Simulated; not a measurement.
# CrS2Li, PBE0: a self-consistent calculation at fixed positions

Program: an electronic-structure code (development build), plane waves with its own PAW datasets. The cell is strained, with displaced atoms. It was generated, and needn't be a real material.

## Input

Lengths are in Å, energies in eV and positions fractional. Keys for the starting density, mixing and convergence are left out.

```yaml
crystal:
  lattice:
    - [1.72013, 3.079068, 0.051552]
    - [-1.826109, 3.140255, 0.04589]
    - [0.009863, 0.097997, 6.133881]
  atoms:
    - { symbol: Cr, position: [0.989246, 0.010473, 0.002287], spin: 3.0 }
    - { symbol: S, position: [0.328304, 0.339499, 0.226923] }
    - { symbol: S, position: [0.659367, 0.66845, 0.777389] }
    - { symbol: Li, position: [0.994894, 0.998722, 0.492416] }
kpoints:
  mp_grid: { grid: [4, 4, 2], shift: [0, 0, 0] }
magnetization:
  spin_polarized: true
scf:
  occupations: { method: fermi_dirac, width: 0.0273 }
hamiltonian:
  pseudopotentials: { kind: paw }
  xc: pbe0
basis:
  ecutwfc: 420
```

## Result

The hybrid ran on the mesh above. Its free energy and density were then corrected to a 6×6×3 mesh, by adding the change that a PBE run showed between the two meshes.

- Free energy: -5392.0752 eV per cell, -1348.0188 eV per atom (its zero depends on the PAW datasets)
- Valence electrons: 29
- k-points at the start of the run: 20
- Spin: collinear
- Total spin moment of the cell: about 3.0 μB

Electrons near each atom are the smooth valence density's integral over a sphere (radii in Å: Cr 1.40, S 1.32, Li 1.40). The spheres may overlap, only waves up to 11 Å⁻¹ are summed, and the values aren't ionic charges. The spin moments are the program's own, from other spheres that don't overlap.

| Atom | Electrons | Spin moment, μB |
|---|---|---|
| Cr 1 | 13.16 | 2.89 |
| S 2 | 5.42 | -0.09 |
| S 3 | 5.40 | -0.10 |
| Li 4 | 2.63 | 0.00 |

Long-wave Fourier components of the smooth valence density, as the integral over the cell of the density times exp(-iG·r), in electrons:

| h k l | d, Å | Re | Im |
|---|---|---|---|
| 0 0 1 | 6.132 | 11.5 | -0.32 |
| 0 1 0 | 3.126 | 8.46 | -0.54 |
| 1 1 0 | 3.107 | 8.64 | 0.06 |
| 0 0 2 | 3.066 | 6.01 | 0.06 |
| 1 0 0 | 3.034 | 8.42 | 0.58 |
| 1 1 1 | 2.808 | 10.8 | -0.27 |
| 0 1 1 | 2.799 | 2.73 | -0.65 |
| 0 1 -1 | 2.771 | 10.5 | -0.42 |
| 1 0 1 | 2.740 | 2.83 | 0.23 |
| 1 1 -1 | 2.737 | 2.80 | 0.04 |
| 1 0 -1 | 2.699 | 10.2 | 0.91 |
| 1 1 2 | 2.218 | 10.7 | -0.01 |
| 0 1 2 | 2.202 | 9.28 | -0.55 |
| 1 0 2 | 2.177 | 9.20 | 0.49 |

This state isn't known to be the ground state. The atoms' spin moments are those before the correction to the finer mesh. A hybrid can settle in a wrong state on a partly filled d or f shell, so these values are doubtful.
